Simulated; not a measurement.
# Cd2P2Li4, HSE06: a self-consistent calculation at fixed positions

Program: an electronic-structure code (development build), plane waves with its own PAW datasets. The cell is a known structure type with other elements put in, at an estimated volume. It was generated, and needn't be a real material.

## Input

Lengths are in Å, energies in eV and positions fractional. Keys for the starting density, mixing and convergence are left out.

```yaml
crystal:
  lattice:
    - [4.340065, 0.0, 0.0]
    - [-2.170032, 3.758609, 0.0]
    - [0.0, 0.0, 8.264575]
  atoms:
    - { symbol: Cd, position: [0.0, 0.0, 0.25] }
    - { symbol: Cd, position: [0.0, 0.0, 0.75] }
    - { symbol: P, position: [0.6667, 0.3333, 0.25] }
    - { symbol: P, position: [0.3334, 0.6667, 0.75] }
    - { symbol: Li, position: [0.6667, 0.3333, 0.5846] }
    - { symbol: Li, position: [0.3334, 0.6667, 0.0846] }
    - { symbol: Li, position: [0.6667, 0.3333, 0.9154] }
    - { symbol: Li, position: [0.3333, 0.6666, 0.4154] }
kpoints:
  mp_grid: { grid: [3, 3, 1], shift: [0, 0, 0] }
magnetization:
  spin_polarized: false
scf:
  occupations: { method: fermi_dirac }
hamiltonian:
  pseudopotentials: { kind: paw }
  xc: hse06
basis:
  ecutwfc: 420
```

## Result

The hybrid ran on the mesh above. Its free energy and density were then corrected to a 5×5×2 mesh, by adding the change that a PBE run showed between the two meshes.

- Free energy: -18849.5873 eV per cell, -2356.1984 eV per atom (its zero depends on the PAW datasets)
- Valence electrons: 62
- k-points at the start of the run: 5
- Spin: not polarised

Electrons near each atom are the smooth valence density's integral over a sphere (radii in Å: Cd 1.40, P 1.39, Li 1.40). The spheres may overlap, only waves up to 11 Å⁻¹ are summed, and the values aren't ionic charges.

| Atom | Electrons |
|---|---|
| Cd 1 | 18.95 |
| Cd 2 | 18.95 |
| P 3 | 4.58 |
| P 4 | 4.58 |
| Li 5 | 2.66 |
| Li 6 | 2.66 |
| Li 7 | 2.66 |
| Li 8 | 2.66 |

Long-wave Fourier components of the smooth valence density, as its integral over the cell times exp(-iG·r), in electrons:

| h k l | d, Å | Re | Im |
|---|---|---|---|
| 0 0 2 | 4.132 | -33.6 | 0.00 |
| 0 1 0 | 3.759 | 23.8 | 0.00 |
| 1 0 0 | 3.759 | 23.8 | 0.00 |
| 1 -1 0 | 3.759 | 23.8 | 0.00 |
| 0 1 1 | 3.421 | -0.59 | 0.00 |
| 0 1 -1 | 3.421 | 0.60 | 0.00 |
| 1 0 1 | 3.421 | 0.59 | 0.00 |
| 1 0 -1 | 3.421 | -0.60 | 0.00 |
| 1 -1 1 | 3.421 | -0.59 | 0.00 |
| 1 -1 -1 | 3.421 | 0.59 | 0.00 |
| 0 1 2 | 2.780 | -25.7 | 0.00 |
| 0 1 -2 | 2.780 | -25.7 | 0.00 |
| 1 0 2 | 2.780 | -25.7 | 0.00 |
| 1 0 -2 | 2.780 | -25.7 | 0.00 |

This state isn't known to be the ground state.
